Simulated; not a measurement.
# Sc2Ag8, r2SCAN: a self-consistent calculation at fixed positions

Program: an electronic-structure code (development build), plane waves with its own PAW datasets. The cell is a known structure type with other elements put in, at an estimated volume. It was generated, and needn't be a real material.

## Input

Lengths are in Å, energies in eV and positions fractional. Keys for the starting density, mixing and convergence are left out.

```yaml
crystal:
  lattice:
    - [-3.776969, 3.776969, 3.413922]
    - [3.776969, -3.776969, 3.413922]
    - [3.776969, 3.776969, -3.413922]
  atoms:
    - { symbol: Sc, position: [0.125, 0.875, 0.25] }
    - { symbol: Sc, position: [0.875, 0.125, 0.75] }
    - { symbol: Ag, position: [0.354, 0.796, 0.558] }
    - { symbol: Ag, position: [0.796, 0.738, 0.442] }
    - { symbol: Ag, position: [0.738, 0.796, 0.942] }
    - { symbol: Ag, position: [0.796, 0.354, 0.058] }
    - { symbol: Ag, position: [0.646, 0.204, 0.442] }
    - { symbol: Ag, position: [0.204, 0.646, 0.942] }
    - { symbol: Ag, position: [0.262, 0.204, 0.058] }
    - { symbol: Ag, position: [0.204, 0.262, 0.558] }
kpoints:
  mp_grid: { grid: [4, 4, 4], shift: [0.0, 0.0, 0.0] }
magnetization:
  spin_polarized: false
scf:
  occupations: { method: tetrahedron }
  lower_state_search: "off"
hamiltonian:
  pseudopotentials: { kind: paw }
  xc: r2scan
basis:
  ecutwfc: 500
```

## Result

- Free energy: -65105.6834 eV per cell, -6510.5683 eV per atom (its zero depends on the PAW datasets)
- Valence electrons: 174
- k-points at the start of the run: 13
- Spin: not polarised

Electrons near each atom are the smooth valence density's integral over a sphere (radii in Å: Sc 1.40, Ag 1.40). The spheres may overlap, only waves up to 11 Å⁻¹ are summed, and the values aren't ionic charges.

| Atom | Electrons |
|---|---|
| Sc 1 | 10.25 |
| Sc 2 | 10.25 |
| Ag 3 | 18.15 |
| Ag 4 | 18.15 |
| Ag 5 | 18.15 |
| Ag 6 | 18.15 |
| Ag 7 | 18.15 |
| Ag 8 | 18.15 |
| Ag 9 | 18.15 |
| Ag 10 | 18.15 |

Long-wave Fourier components of the smooth valence density, as its integral over the cell times exp(-iG·r), in electrons:

| h k l | d, Å | Re | Im |
|---|---|---|---|
| 0 1 0 | 5.065 | 8.74 | 0.00 |
| 0 1 -1 | 5.065 | -8.74 | 0.00 |
| 1 0 0 | 5.065 | 8.74 | 0.00 |
| 1 0 -1 | 5.065 | 8.74 | 0.00 |
| 1 -1 1 | 3.777 | -29.5 | 0.00 |
| 1 -1 -1 | 3.777 | 29.5 | 0.00 |
| 0 1 1 | 3.028 | -19.3 | 0.00 |
| 0 1 -2 | 3.028 | 19.3 | 0.00 |
| 1 0 1 | 3.028 | 19.3 | 0.00 |
| 1 0 -2 | 3.028 | 19.3 | 0.00 |
| 1 -2 1 | 3.028 | 19.3 | 0.00 |
| 1 -2 0 | 3.028 | 19.3 | 0.00 |
| 2 -1 0 | 3.028 | 19.3 | 0.00 |
| 2 -1 -1 | 3.028 | -19.3 | 0.00 |

This state isn't known to be the ground state.
